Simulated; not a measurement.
# Cr2Mn2F10, r2SCAN: a self-consistent calculation at fixed positions

Program: an electronic-structure code (development build), plane waves with its own PAW datasets. The cell is strained, with displaced atoms. It was generated, and needn't be a real material.

## Input

Lengths are in Å, energies in eV and positions fractional. Keys for the starting density, mixing and convergence are left out.

```yaml
crystal:
  lattice:
    - [4.370368, 3.015971, -0.039701]
    - [4.417515, -3.082341, 0.030564]
    - [3.15542, 0.050654, -6.513722]
  atoms:
    - { symbol: Cr, position: [0.014788, 0.978597, 0.008764] }
    - { symbol: Cr, position: [0.015729, 4.5e-05, 0.486937] }
    - { symbol: Mn, position: [0.506917, 0.510753, 0.740329] }
    - { symbol: Mn, position: [0.52763, 0.492732, 0.23415] }
    - { symbol: F, position: [0.909732, 0.098825, 0.737312] }
    - { symbol: F, position: [0.106456, 0.904966, 0.226801] }
    - { symbol: F, position: [0.718662, 0.313529, 0.01784] }
    - { symbol: F, position: [0.649263, 0.258955, 0.483358] }
    - { symbol: F, position: [0.259943, 0.663233, 0.975016] }
    - { symbol: F, position: [0.280855, 0.754202, 0.554631] }
    - { symbol: F, position: [0.287091, 0.175492, 0.907669] }
    - { symbol: F, position: [0.801776, 0.714453, 0.595678] }
    - { symbol: F, position: [0.730937, 0.802254, 0.090369] }
    - { symbol: F, position: [0.222441, 0.285182, 0.390066] }
kpoints:
  mp_grid: { grid: [4, 4, 3], shift: [0.5, 0.0, 0.0] }
magnetization:
  spin_polarized: false
scf:
  occupations: { method: fermi_dirac, width: 0.0154 }
  lower_state_search: "off"
hamiltonian:
  pseudopotentials: { kind: paw }
  xc: r2scan
basis:
  ecutwfc: 500
```

## Result

- Free energy: -22667.9051 eV per cell, -1619.1361 eV per atom (its zero depends on the PAW datasets)
- Energy extrapolated to zero smearing: -22667.9019 eV per cell
- Valence electrons: 128
- k-points at the start of the run: 24
- Spin: not polarised

Electrons near each atom are the smooth valence density's integral over a sphere (radii in Å: Cr 1.40, Mn 1.40, F 0.96). The spheres may overlap, only waves up to 11 Å⁻¹ are summed, and the values aren't ionic charges.

| Atom | Electrons |
|---|---|
| Cr 1 | 15.14 |
| Cr 2 | 14.75 |
| Mn 3 | 14.30 |
| Mn 4 | 14.41 |
| F 5 | 6.76 |
| F 6 | 6.85 |
| F 7 | 6.77 |
| F 8 | 6.75 |
| F 9 | 6.81 |
| F 10 | 6.86 |
| F 11 | 6.73 |
| F 12 | 6.73 |
| F 13 | 6.75 |
| F 14 | 6.72 |

Long-wave Fourier components of the smooth valence density, as its integral over the cell times exp(-iG·r), in electrons:

| h k l | d, Å | Re | Im |
|---|---|---|---|
| 0 0 1 | 6.509 | 1.84 | -0.11 |
| 0 1 0 | 4.884 | 4.42 | 1.48 |
| 1 0 0 | 4.773 | 2.57 | -1.28 |
| 1 0 1 | 4.501 | -3.43 | -1.11 |
| 0 1 1 | 4.486 | 1.07 | 1.00 |
| 1 1 1 | 4.317 | 2.51 | 0.76 |
| 1 1 0 | 3.952 | 54.6 | 0.21 |
| 0 1 -1 | 3.506 | 0.25 | 2.88 |
| 1 0 -1 | 3.417 | 0.76 | 1.07 |
| 1 1 2 | 3.325 | -1.95 | -1.62 |
| 0 0 2 | 3.255 | 15.4 | -7.10 |
| 1 0 2 | 3.131 | 43.9 | -1.77 |
| 0 1 2 | 3.091 | 48.6 | 2.64 |
| 1 -1 0 | 3.048 | 42.9 | -9.70 |

This state isn't known to be the ground state.
